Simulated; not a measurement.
# Os2LuSi2, r2SCAN: a self-consistent calculation at fixed positions

Program: an electronic-structure code (development build), plane waves with its own PAW datasets. The cell matches entry 1538244 of the Crystallography Open Database, at 1.043 times its volume per atom.

## Input

Lengths are in Å, energies in eV and positions fractional. Keys for the starting density, mixing and convergence are left out.

```yaml
crystal:
  lattice:
    - [0.0, 4.178148, 0.0]
    - [4.178148, 0.0, 0.0]
    - [2.089074, 2.089074, -4.854612]
  atoms:
    - { symbol: Os, position: [0.75, 0.25, 0.5] }
    - { symbol: Os, position: [0.25, 0.75, 0.5] }
    - { symbol: Lu, position: [0.0, 0.0, 0.0] }
    - { symbol: Si, position: [0.375, 0.375, 0.25] }
    - { symbol: Si, position: [0.625, 0.625, 0.75] }
kpoints:
  mp_grid: { grid: [5, 5, 4], shift: [0.5, 0.5, 0.0] }
magnetization:
  spin_polarized: false
scf:
  occupations: { method: gaussian, width: 0.1163 }
  lower_state_search: "off"
hamiltonian:
  pseudopotentials: { kind: paw }
  xc: r2scan
basis:
  ecutwfc: 500
```

## Result

- Free energy: -38820.7265 eV per cell, -7764.1453 eV per atom (its zero depends on the PAW datasets)
- Energy extrapolated to zero smearing: -38820.7158 eV per cell
- Valence electrons: 65
- k-points at the start of the run: 33
- Spin: not polarised

Electrons near each atom are the smooth valence density's integral over a sphere (radii in Å: Os 1.40, Lu 1.40, Si 1.40). The spheres may overlap, only waves up to 11 Å⁻¹ are summed, and the values aren't ionic charges.

| Atom | Electrons |
|---|---|
| Os 1 | 15.10 |
| Os 2 | 15.10 |
| Lu 3 | 22.77 |
| Si 4 | 4.04 |
| Si 5 | 4.04 |

Long-wave Fourier components of the smooth valence density, as its integral over the cell times exp(-iG·r), in electrons:

| h k l | d, Å | Re | Im |
|---|---|---|---|
| 0 0 1 | 4.855 | -4.53 | 0.00 |
| 0 1 0 | 3.838 | 16.8 | 0.00 |
| 0 1 1 | 3.838 | 16.8 | 0.00 |
| 1 0 0 | 3.838 | 16.8 | 0.00 |
| 1 0 1 | 3.838 | 16.8 | 0.00 |
| 1 1 1 | 2.954 | 1.08 | 0.00 |
| 1 -1 0 | 2.954 | 1.08 | 0.00 |
| 0 1 2 | 2.559 | 16.3 | 0.00 |
| 0 1 -1 | 2.559 | 16.3 | 0.00 |
| 1 0 2 | 2.559 | 16.3 | 0.00 |
| 1 0 -1 | 2.559 | 16.3 | 0.00 |
| 1 1 0 | 2.524 | 30.1 | 0.00 |
| 1 1 2 | 2.524 | 30.1 | 0.00 |
| 1 -1 1 | 2.524 | 30.1 | 0.00 |

This state isn't known to be the ground state.
